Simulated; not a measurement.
# Se4Cl4Hg6, r2SCAN: a self-consistent calculation at fixed positions

Program: an electronic-structure code (development build), plane waves with its own PAW datasets. The cell is strained, with displaced atoms. It was generated, and needn't be a real material.

## Input

Lengths are in Å, energies in eV and positions fractional. Keys for the starting density, mixing and convergence are left out.

```yaml
crystal:
  lattice:
    - [-4.643966, 4.540109, 4.50723]
    - [4.674356, -4.650206, 4.647717]
    - [4.573887, 4.580127, -4.617327]
  atoms:
    - { symbol: Se, position: [0.540005, 0.554055, 0.586116] }
    - { symbol: Se, position: [0.502642, 0.978801, 0.95509] }
    - { symbol: Se, position: [0.969173, 0.513093, 0.023507] }
    - { symbol: Se, position: [0.008767, 0.961143, 0.472206] }
    - { symbol: Cl, position: [0.017799, 0.04443, 0.049399] }
    - { symbol: Cl, position: [0.496695, 0.976139, 0.492087] }
    - { symbol: Cl, position: [0.493262, 0.491381, 0.008607] }
    - { symbol: Cl, position: [0.017664, 0.477623, 0.498901] }
    - { symbol: Hg, position: [0.258526, 0.558867, 0.295572] }
    - { symbol: Hg, position: [0.760382, 0.973688, 0.203948] }
    - { symbol: Hg, position: [0.269309, 0.231732, 0.52985] }
    - { symbol: Hg, position: [0.201501, 0.776723, 0.950968] }
    - { symbol: Hg, position: [0.564838, 0.297904, 0.249666] }
    - { symbol: Hg, position: [0.92596, 0.170749, 0.747497] }
kpoints:
  mp_grid: { grid: [3, 3, 3], shift: [0.0, 0.0, 0.5] }
magnetization:
  spin_polarized: false
scf:
  occupations: { method: methfessel_paxton, width: 0.1369 }
  lower_state_search: "off"
hamiltonian:
  pseudopotentials: { kind: paw }
  xc: r2scan
basis:
  ecutwfc: 500
```

## Result

- Free energy: -109219.3354 eV per cell, -7801.3811 eV per atom (its zero depends on the PAW datasets)
- Energy extrapolated to zero smearing: -109219.3354 eV per cell
- Valence electrons: 212
- k-points at the start of the run: 14
- Spin: not polarised

Electrons near each atom are the smooth valence density's integral over a sphere (radii in Å: Se 1.40, Cl 1.28, Hg 1.40). The spheres may overlap, only waves up to 11 Å⁻¹ are summed, and the values aren't ionic charges.

| Atom | Electrons |
|---|---|
| Se 1 | 14.92 |
| Se 2 | 15.25 |
| Se 3 | 15.03 |
| Se 4 | 15.36 |
| Cl 5 | 6.20 |
| Cl 6 | 6.19 |
| Cl 7 | 6.16 |
| Cl 8 | 6.18 |
| Hg 9 | 18.62 |
| Hg 10 | 18.73 |
| Hg 11 | 18.80 |
| Hg 12 | 18.57 |
| Hg 13 | 18.41 |
| Hg 14 | 18.42 |

Long-wave Fourier components of the smooth valence density, as its integral over the cell times exp(-iG·r), in electrons:

| h k l | d, Å | Re | Im |
|---|---|---|---|
| 1 -1 0 | 6.542 | -1.11 | 20.6 |
| 0 1 -1 | 6.538 | 4.32 | 17.7 |
| 0 1 0 | 6.526 | 9.08 | -13.9 |
| 1 0 -1 | 6.485 | -0.45 | -4.36 |
| 0 0 1 | 6.444 | 0.51 | -21.1 |
| 1 0 0 | 6.383 | 2.96 | -15.5 |
| 1 -1 -1 | 4.624 | -53.6 | -6.81 |
| 1 1 -1 | 4.576 | -53.0 | 3.16 |
| 1 -1 1 | 4.559 | -56.4 | -0.10 |
| 1 -2 0 | 3.803 | 11.3 | 36.0 |
| 0 2 -1 | 3.789 | -12.1 | 33.4 |
| 1 -2 1 | 3.787 | -21.9 | -30.9 |
| 2 -1 -1 | 3.756 | -17.7 | 39.3 |
| 1 1 -2 | 3.753 | -25.8 | -35.7 |

This state isn't known to be the ground state.
